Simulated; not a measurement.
# Ru2Si2Gd, HSE06: a self-consistent calculation at fixed positions

Program: an electronic-structure code (development build), plane waves with its own PAW datasets. The cell is a known structure type with other elements put in, then strained and with its atoms displaced. It was generated, and needn't be a real material.

## Input

Lengths are in Å, energies in eV and positions fractional. Keys for the starting density, mixing and convergence are left out.

```yaml
crystal:
  lattice:
    - [-0.019164, 4.216791, -0.092183]
    - [4.46824, -0.019164, -0.12352]
    - [2.372499, 2.209237, -5.063275]
  atoms:
    - { symbol: Ru, position: [0.746338, 0.257808, 0.50034], spin: -2.0 }
    - { symbol: Ru, position: [0.254878, 0.746311, 0.502965], spin: 2.0 }
    - { symbol: Si, position: [0.381265, 0.378809, 0.246636] }
    - { symbol: Si, position: [0.635316, 0.619446, 0.74929] }
    - { symbol: Gd, position: [0.008115, 0.011754, 0.99486], spin: -7.0 }
kpoints:
  mp_grid: { grid: [3, 3, 2], shift: [0, 0, 0] }
magnetization:
  spin_polarized: true
scf:
  occupations: { method: fermi_dirac }
hamiltonian:
  pseudopotentials: { kind: paw }
  xc: hse06
basis:
  ecutwfc: 420
```

## Result

The hybrid ran on the mesh above. Its free energy and density were then corrected to a 5×5×4 mesh, by adding the change that a PBE run showed between the two meshes.

- Free energy: -22372.2744 eV per cell, -4474.4549 eV per atom (its zero depends on the PAW datasets)
- Valence electrons: 58
- k-points at the start of the run: 10
- Spin: collinear
- Total spin moment of the cell: about -7.3 μB

Electrons near each atom are the smooth valence density's integral over a sphere (radii in Å: Ru 1.40, Si 1.40, Gd 1.40). The spheres may overlap, only waves up to 11 Å⁻¹ are summed, and the values aren't ionic charges. The spin moments are the program's own, from other spheres that don't overlap.

| Atom | Electrons | Spin moment, μB |
|---|---|---|
| Ru 1 | 15.20 | 0.00 |
| Ru 2 | 15.21 | 0.00 |
| Si 3 | 3.58 | 0.00 |
| Si 4 | 3.63 | 0.01 |
| Gd 5 | 15.53 | -7.11 |

Long-wave Fourier components of the smooth valence density, as its integral over the cell times exp(-iG·r), in electrons:

| h k l | d, Å | Re | Im |
|---|---|---|---|
| 0 0 1 | 4.946 | -12.3 | 0.74 |
| 0 1 1 | 4.159 | 10.8 | -0.61 |
| 0 1 0 | 3.982 | 8.93 | -0.94 |
| 1 0 1 | 3.940 | 10.7 | -0.14 |
| 1 0 0 | 3.816 | 9.20 | -0.50 |
| 1 -1 0 | 3.080 | -6.97 | -0.09 |
| 1 1 1 | 3.047 | -7.00 | -0.52 |
| 0 1 2 | 2.728 | 10.3 | -0.04 |
| 1 1 2 | 2.682 | 26.5 | -1.21 |
| 1 0 2 | 2.655 | 9.40 | 0.11 |
| 1 -1 -1 | 2.623 | 25.8 | 0.26 |
| 1 -1 1 | 2.606 | 25.7 | 0.48 |
| 0 1 -1 | 2.582 | 10.5 | -0.95 |
| 1 0 -1 | 2.542 | 9.84 | -0.78 |

This state isn't known to be the ground state.
